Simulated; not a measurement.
# Br5Au5, a composed functional: a self-consistent calculation at fixed positions

Program: an electronic-structure code (development build), plane waves with its own PAW datasets. The cell is a slab in vacuum. It was generated, and needn't be a real material.

## Input

Lengths are in Å, energies in eV and positions fractional. Keys for the starting density, mixing and convergence are left out.

```yaml
crystal:
  lattice:
    - [5.278365, 0.0, 0.0]
    - [-0.25315, -3.739041, 0.0]
    - [0.0, 0.0, 27.44335606]
  atoms:
    - { symbol: Br, position: [0.299016, 0.041271, 0.32363729] }
    - { symbol: Br, position: [0.758625, 0.071026, 0.40779643] }
    - { symbol: Br, position: [0.324142, 0.233261, 0.49967284] }
    - { symbol: Br, position: [0.766853, 0.309978, 0.60252797] }
    - { symbol: Br, position: [0.388084, 0.197177, 0.68813675] }
    - { symbol: Au, position: [0.777945, 0.542642, 0.30972888] }
    - { symbol: Au, position: [0.25524, 0.639842, 0.42759647] }
    - { symbol: Au, position: [0.775803, 0.66491, 0.50153442] }
    - { symbol: Au, position: [0.317104, 0.713729, 0.60095024] }
    - { symbol: Au, position: [0.833614, 0.753452, 0.69027112] }
kpoints:
  mp_grid: { grid: [4, 5, 1], shift: [0.5, 0.5, 0.0] }
magnetization:
  spin_polarized: false
scf:
  occupations: { method: fermi_dirac }
  lower_state_search: "off"
hamiltonian:
  pseudopotentials: { kind: paw }
  xc:
    exchange: { pbe: { weight: 1.0, kappa: 1.296, mu: 0.2194 } }
    correlation: pbesol
efield:
  axis: 3
  dipole_correction: true
basis:
  ecutwfc: 420
```

## Result

- Free energy: -79846.8919 eV per cell, -7984.6892 eV per atom (its zero depends on the PAW datasets)
- Energy extrapolated to zero smearing: -79846.8389 eV per cell
- Valence electrons: 130
- k-points at the start of the run: 10
- Spin: not polarised

Electrons near each atom are the smooth valence density's integral over a sphere (radii in Å: Br 1.40, Au 1.40). The spheres may overlap, only waves up to 11 Å⁻¹ are summed, and the values aren't ionic charges.

| Atom | Electrons |
|---|---|
| Br 1 | 5.90 |
| Br 2 | 5.95 |
| Br 3 | 6.04 |
| Br 4 | 5.97 |
| Br 5 | 5.95 |
| Au 6 | 17.46 |
| Au 7 | 17.60 |
| Au 8 | 17.54 |
| Au 9 | 17.53 |
| Au 10 | 17.52 |

Long-wave Fourier components of the smooth valence density, as its integral over the cell times exp(-iG·r), in electrons:

| h k l | d, Å | Re | Im |
|---|---|---|---|
| 0 0 1 | 27.443 | -88.9 | 3.63 |
| 0 0 2 | 13.722 | 10.7 | -3.00 |
| 0 0 3 | 9.148 | 25.7 | -1.82 |
| 0 0 4 | 6.861 | -3.47 | 7.66 |
| 0 0 5 | 5.489 | -24.1 | -12.2 |
| 1 0 0 | 5.266 | -0.79 | 12.1 |
| 1 0 1 | 5.172 | 4.67 | -1.75 |
| 1 0 -1 | 5.172 | 1.39 | -0.06 |
| 1 0 2 | 4.917 | -6.23 | -11.9 |
| 1 0 -2 | 4.917 | -5.19 | -18.7 |
| 0 0 6 | 4.574 | 12.8 | 14.5 |
| 1 0 3 | 4.564 | -0.59 | 2.29 |
| 1 0 -3 | 4.564 | 5.54 | 14.4 |
| 1 0 4 | 4.178 | 12.6 | 26.6 |

This state isn't known to be the ground state.
